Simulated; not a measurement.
# Si2LuRh2, PBEsol with spin-orbit coupling: a self-consistent calculation at fixed positions

Program: an electronic-structure code (development build), plane waves with its own PAW datasets. The cell matches entry 1521572 of the Crystallography Open Database, at 1.015 times its volume per atom.

## Input

Lengths are in Å, energies in eV and positions fractional. Keys for the starting density, mixing and convergence are left out.

```yaml
crystal:
  lattice:
    - [-2.01230296, 2.01230296, 4.93906069]
    - [2.01230296, -2.01230296, 4.93906069]
    - [2.01230296, 2.01230296, -4.93906069]
  atoms:
    - { symbol: Si, position: [0.362, 0.362, 0.0] }
    - { symbol: Si, position: [0.638, 0.638, 0.0] }
    - { symbol: Lu, position: [0.0, 0.0, 0.0] }
    - { symbol: Rh, position: [0.75, 0.25, 0.5], spin: 1, spin_axis: [0.35302, 0.35302, -0.86646] }
    - { symbol: Rh, position: [0.25, 0.75, 0.5], spin: 1, spin_axis: [0.35302, 0.35302, -0.86646] }
kpoints:
  mp_grid: { grid: [5, 5, 6], shift: [0.0, 0.0, 0.0] }
magnetization:
  noncollinear: true
  spin_orbit: true
scf:
  occupations: { method: fermi_dirac }
hamiltonian:
  pseudopotentials: { kind: paw_fr }
  xc: pbesol
basis:
  ecutwfc: 420
```

## Result

- Free energy: -28557.3926 eV per cell, -5711.4785 eV per atom (its zero depends on the PAW datasets)
- Energy extrapolated to zero smearing: -28557.3509 eV per cell
- Valence electrons: 67
- k-points at the start of the run: 48
- Spin: spinor wavefunctions, with every site's spin moment under 0.01 μB

Electrons near each atom are the smooth valence density's integral over a sphere (radii in Å: Si 1.40, Lu 1.40, Rh 1.40). The spheres may overlap, only waves up to 11 Å⁻¹ are summed, and the values aren't ionic charges.

| Atom | Electrons |
|---|---|
| Si 1 | 4.11 |
| Si 2 | 4.11 |
| Lu 3 | 22.79 |
| Rh 4 | 16.81 |
| Rh 5 | 16.81 |

Long-wave Fourier components of the smooth valence density, as its integral over the cell times exp(-iG·r), in electrons:

| h k l | d, Å | Re | Im |
|---|---|---|---|
| 1 1 -1 | 4.939 | -7.94 | 0.00 |
| 0 1 0 | 3.727 | 16.9 | 0.00 |
| 0 1 -1 | 3.727 | 16.9 | 0.00 |
| 1 0 0 | 3.727 | 16.9 | 0.00 |
| 1 0 -1 | 3.727 | 16.9 | 0.00 |
| 0 0 1 | 2.846 | -2.10 | 0.00 |
| 1 -1 0 | 2.846 | -2.11 | 0.00 |
| 1 2 -2 | 2.549 | 16.5 | 0.00 |
| 1 2 -1 | 2.549 | 16.5 | 0.00 |
| 2 1 -2 | 2.549 | 16.5 | 0.00 |
| 2 1 -1 | 2.549 | 16.5 | 0.00 |
| 2 2 -2 | 2.470 | 31.6 | 0.00 |
| 0 2 -1 | 2.466 | 32.5 | 0.00 |
| 1 1 0 | 2.466 | 32.5 | 0.00 |

This state isn't known to be the ground state.
